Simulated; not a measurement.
# F2S2Ce2, a composed functional: a self-consistent calculation at fixed positions

Program: an electronic-structure code (development build), plane waves with its own PAW datasets. The cell is strained, with displaced atoms. It was generated, and needn't be a real material.

## Input

Lengths are in Å, energies in eV and positions fractional. Keys for the starting density, mixing and convergence are left out.

```yaml
crystal:
  lattice:
    - [4.047289, 0.047837, 0.052605]
    - [0.047837, 4.052413, 0.030872]
    - [0.091555, 0.053732, 7.108151]
  atoms:
    - { symbol: F, position: [0.753919, 0.249171, 0.993926] }
    - { symbol: F, position: [0.248971, 0.758674, 0.001733] }
    - { symbol: S, position: [0.250583, 0.255341, 0.653985] }
    - { symbol: S, position: [0.753829, 0.746934, 0.351028] }
    - { symbol: Ce, position: [0.24036, 0.244812, 0.230179] }
    - { symbol: Ce, position: [0.758426, 0.736526, 0.763633] }
kpoints:
  mp_grid: { grid: [5, 5, 3], shift: [0.5, 0.5, 0.0] }
magnetization:
  spin_polarized: false
scf:
  occupations: { method: cold, width: 0.1474 }
hamiltonian:
  pseudopotentials: { kind: paw }
  xc: { exchange: r2scan, correlation: pbe }
basis:
  ecutwfc: 500
```

## Result

- Free energy: -16622.4231 eV per cell, -2770.4039 eV per atom (its zero depends on the PAW datasets)
- Energy extrapolated to zero smearing: -16622.3927 eV per cell
- Valence electrons: 50
- k-points at the start of the run: 38
- Spin: not polarised

Electrons near each atom are the smooth valence density's integral over a sphere (radii in Å: F 0.96, S 1.32, Ce 1.40). The spheres may overlap, only waves up to 11 Å⁻¹ are summed, and the values aren't ionic charges.

| Atom | Electrons |
|---|---|
| F 1 | 6.75 |
| F 2 | 6.75 |
| S 3 | 5.42 |
| S 4 | 5.42 |
| Ce 5 | 9.13 |
| Ce 6 | 9.14 |

Long-wave Fourier components of the smooth valence density, as the integral over the cell of the density times exp(-iG·r), in electrons:

| h k l | d, Å | Re | Im |
|---|---|---|---|
| 0 0 1 | 7.106 | 9.31 | 0.33 |
| 0 1 0 | 4.051 | -0.19 | -0.04 |
| 1 0 0 | 4.045 | 1.05 | 0.01 |
| 1 0 1 | 3.555 | -5.92 | -0.42 |
| 0 0 2 | 3.553 | -1.80 | -0.05 |
| 0 1 1 | 3.542 | -5.05 | -1.05 |
| 0 1 -1 | 3.497 | 5.86 | 0.39 |
| 1 0 -1 | 3.478 | 6.16 | -0.19 |
| 1 1 0 | 2.897 | -2.76 | -0.77 |
| 1 -1 0 | 2.830 | 2.28 | -0.64 |
| 1 1 1 | 2.710 | 11.9 | -0.39 |
| 1 0 2 | 2.704 | -6.45 | 0.09 |
| 0 1 2 | 2.691 | -4.54 | 0.05 |
| 1 1 -1 | 2.656 | 12.2 | -0.52 |

This state isn't known to be the ground state. Spin polarisation was switched off, and a magnetic state may lie much lower.
